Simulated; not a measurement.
# Pr3InN, r2SCAN: a self-consistent calculation at fixed positions

Program: an electronic-structure code (development build), plane waves with its own PAW datasets. The cell is strained, with displaced atoms. It was generated, and needn't be a real material.

## Input

Lengths are in Å, energies in eV and positions fractional. Keys for the starting density, mixing and convergence are left out.

```yaml
crystal:
  lattice:
    - [4.709842, -0.022872, 0.005247]
    - [-0.022872, 4.891208, -0.07802]
    - [0.005247, -0.07802, 4.988327]
  atoms:
    - { symbol: Pr, position: [0.507809, 0.476933, 0.045412] }
    - { symbol: Pr, position: [0.987635, 0.48638, 0.510033] }
    - { symbol: Pr, position: [0.488341, 0.011188, 0.481269] }
    - { symbol: In, position: [0.05574, 0.978943, 0.005444] }
    - { symbol: "N", position: [0.456579, 0.534658, 0.478204] }
kpoints:
  mp_grid: { grid: [4, 4, 4], shift: [0.5, 0.0, 0.5] }
magnetization:
  spin_polarized: false
scf:
  occupations: { method: fermi_dirac, width: 0.0253 }
  lower_state_search: standard
hamiltonian:
  pseudopotentials: { kind: paw }
  xc: r2scan
basis:
  ecutwfc: 500
```

## Result

- Free energy: -26843.2198 eV per cell, -5368.6440 eV per atom (its zero depends on the PAW datasets)
- Energy extrapolated to zero smearing: -26843.2011 eV per cell
- Valence electrons: 57
- k-points at the start of the run: 32
- Spin: not polarised

Electrons near each atom are the smooth valence density's integral over a sphere (radii in Å: Pr 1.40, In 1.40, N 1.02). The spheres may overlap, only waves up to 11 Å⁻¹ are summed, and the values aren't ionic charges.

| Atom | Electrons |
|---|---|
| Pr 1 | 10.62 |
| Pr 2 | 10.61 |
| Pr 3 | 10.57 |
| In 4 | 11.60 |
| N 5 | 5.00 |

Long-wave Fourier components of the smooth valence density, as its integral over the cell times exp(-iG·r), in electrons:

| h k l | d, Å | Re | Im |
|---|---|---|---|
| 0 0 1 | 4.986 | -3.40 | -4.12 |
| 0 1 0 | 4.889 | -2.96 | -0.43 |
| 1 0 0 | 4.710 | -3.42 | -4.24 |
| 0 1 -1 | 3.547 | 6.06 | -0.50 |
| 0 1 1 | 3.437 | 5.71 | 1.35 |
| 1 0 1 | 3.427 | 4.99 | 1.67 |
| 1 0 -1 | 3.421 | 5.48 | -4.91 |
| 1 -1 0 | 3.408 | 4.22 | -4.28 |
| 1 1 0 | 3.376 | 5.52 | -2.05 |
| 1 -1 1 | 2.845 | 18.1 | -6.92 |
| 1 1 -1 | 2.822 | 18.3 | 1.42 |
| 1 -1 -1 | 2.784 | 18.1 | -3.27 |
| 1 1 1 | 2.769 | 18.1 | -2.25 |
| 0 0 2 | 2.493 | 20.5 | -1.37 |

This state isn't known to be the ground state.
